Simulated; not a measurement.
# Ni2Si2P, r2SCAN: a self-consistent calculation at fixed positions

Program: an electronic-structure code (development build), plane waves with its own PAW datasets. The cell is a known structure type with other elements put in, at an estimated volume. It was generated, and needn't be a real material.

## Input

Lengths are in Å, energies in eV and positions fractional. Keys for the starting density, mixing and convergence are left out.

```yaml
crystal:
  lattice:
    - [0.0, 3.876392, 0.0]
    - [3.876392, 0.0, 0.0]
    - [1.938196, 1.938196, -4.583747]
  atoms:
    - { symbol: Ni, position: [0.75, 0.25, 0.5] }
    - { symbol: Ni, position: [0.25, 0.75, 0.5] }
    - { symbol: Si, position: [0.375, 0.375, 0.25] }
    - { symbol: Si, position: [0.625, 0.625, 0.75] }
    - { symbol: P, position: [0.0, 0.0, 0.0] }
kpoints:
  mp_grid: { grid: [5, 5, 4], shift: [0.0, 0.0, 0.5] }
magnetization:
  spin_polarized: false
scf:
  occupations: { method: fermi_dirac }
  lower_state_search: "off"
hamiltonian:
  pseudopotentials: { kind: paw }
  xc: r2scan
basis:
  ecutwfc: 500
```

## Result

- Free energy: -13727.0693 eV per cell, -2745.4139 eV per atom (its zero depends on the PAW datasets)
- Energy extrapolated to zero smearing: -13727.0258 eV per cell
- Valence electrons: 49
- k-points at the start of the run: 30
- Spin: not polarised

Electrons near each atom are the smooth valence density's integral over a sphere (radii in Å: Ni 1.38, Si 1.40, P 1.39). The spheres may overlap, only waves up to 11 Å⁻¹ are summed, and the values aren't ionic charges.

| Atom | Electrons |
|---|---|
| Ni 1 | 18.13 |
| Ni 2 | 18.13 |
| Si 3 | 3.80 |
| Si 4 | 3.80 |
| P 5 | 4.11 |

Long-wave Fourier components of the smooth valence density, as its integral over the cell times exp(-iG·r), in electrons:

| h k l | d, Å | Re | Im |
|---|---|---|---|
| 0 0 1 | 4.584 | -28.4 | 0.00 |
| 0 1 0 | 3.570 | 0.05 | 0.00 |
| 0 1 1 | 3.570 | 0.05 | 0.00 |
| 1 0 0 | 3.570 | 0.05 | 0.00 |
| 1 0 1 | 3.570 | 0.05 | 0.00 |
| 1 1 1 | 2.741 | -23.1 | 0.00 |
| 1 -1 0 | 2.741 | -23.1 | 0.00 |
| 0 1 2 | 2.400 | 1.43 | 0.00 |
| 0 1 -1 | 2.400 | 1.43 | 0.00 |
| 1 0 2 | 2.400 | 1.43 | 0.00 |
| 1 0 -1 | 2.400 | 1.43 | 0.00 |
| 1 1 0 | 2.353 | 24.5 | 0.00 |
| 1 1 2 | 2.353 | 24.5 | 0.00 |
| 1 -1 1 | 2.353 | 24.5 | 0.00 |

This state isn't known to be the ground state.
